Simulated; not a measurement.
# Ru2Ce2Si2, PBE: a self-consistent calculation at fixed positions

Program: an electronic-structure code (development build), plane waves with its own PAW datasets. The cell is disordered. It was generated, and needn't be a real material.

## Input

Lengths are in Å, energies in eV and positions fractional. Keys for the starting density, mixing and convergence are left out.

```yaml
crystal:
  lattice:
    - [4.961574, -0.646659, 0.850775]
    - [-0.18955, 5.069714, -0.941981]
    - [0.369563, 0.436341, 5.04336]
  symmetry: { detect: false, time_reversal: true }
  atoms:
    - { symbol: Ru, position: [0.921874, 0.80978, 0.327742], spin: 2.0 }
    - { symbol: Ru, position: [0.468495, 0.813214, 0.185699], spin: -2.0 }
    - { symbol: Ce, position: [0.231517, 0.928359, 0.754829], spin: 1.0 }
    - { symbol: Ce, position: [0.846886, 0.344126, 0.63796], spin: -1.0 }
    - { symbol: Si, position: [0.244584, 0.4445, 0.946491] }
    - { symbol: Si, position: [0.852473, 0.177662, 0.116973] }
kpoints:
  mp_grid: { grid: [4, 4, 4], shift: [0.5, 0.5, 0.5] }
magnetization:
  spin_polarized: true
scf:
  occupations: { method: gaussian, width: 0.0205 }
  lower_state_search: "off"
hamiltonian:
  pseudopotentials: { kind: paw }
  xc: pbe
basis:
  ecutwfc: 420
```

## Result

- Free energy: -26178.8951 eV per cell, -4363.1492 eV per atom (its zero depends on the PAW datasets)
- Energy extrapolated to zero smearing: -26178.8939 eV per cell
- Valence electrons: 64
- k-points at the start of the run: 32
- Spin: collinear
- Total spin moment of the cell: about -0.1 μB

Electrons near each atom are the smooth valence density's integral over a sphere (radii in Å: Ru 1.40, Ce 1.40, Si 1.40). The spheres may overlap, only waves up to 11 Å⁻¹ are summed, and the values aren't ionic charges. The spin moments are the program's own, from other spheres that don't overlap.

| Atom | Electrons | Spin moment, μB |
|---|---|---|
| Ru 1 | 15.20 | -0.01 |
| Ru 2 | 15.21 | -0.01 |
| Ce 3 | 9.61 | -0.01 |
| Ce 4 | 9.57 | -0.02 |
| Si 5 | 3.73 | 0.00 |
| Si 6 | 3.92 | 0.00 |

Long-wave Fourier components of the smooth valence density, as its integral over the cell times exp(-iG·r), in electrons:

| h k l | d, Å | Re | Im |
|---|---|---|---|
| 0 1 0 | 5.056 | 11.6 | 18.1 |
| 0 0 1 | 4.935 | -1.68 | -10.2 |
| 1 0 0 | 4.867 | 5.92 | 1.63 |
| 1 0 1 | 3.905 | -4.03 | -3.52 |
| 1 -1 0 | 3.859 | -6.49 | -0.38 |
| 0 1 -1 | 3.640 | -17.9 | 6.60 |
| 0 1 1 | 3.432 | 19.5 | -4.87 |
| 1 -1 1 | 3.414 | 4.78 | 1.72 |
| 1 1 0 | 3.236 | 2.34 | -8.05 |
| 1 0 -1 | 3.147 | -14.6 | -9.84 |
| 1 1 1 | 2.845 | 4.95 | 0.31 |
| 1 -1 -1 | 2.767 | -8.13 | 12.1 |
| 1 1 -1 | 2.586 | -5.58 | -9.21 |
| 0 2 0 | 2.528 | -10.6 | 16.7 |

This state isn't known to be the ground state. An open f shell has many self-consistent states, and a run often ends in a higher one.
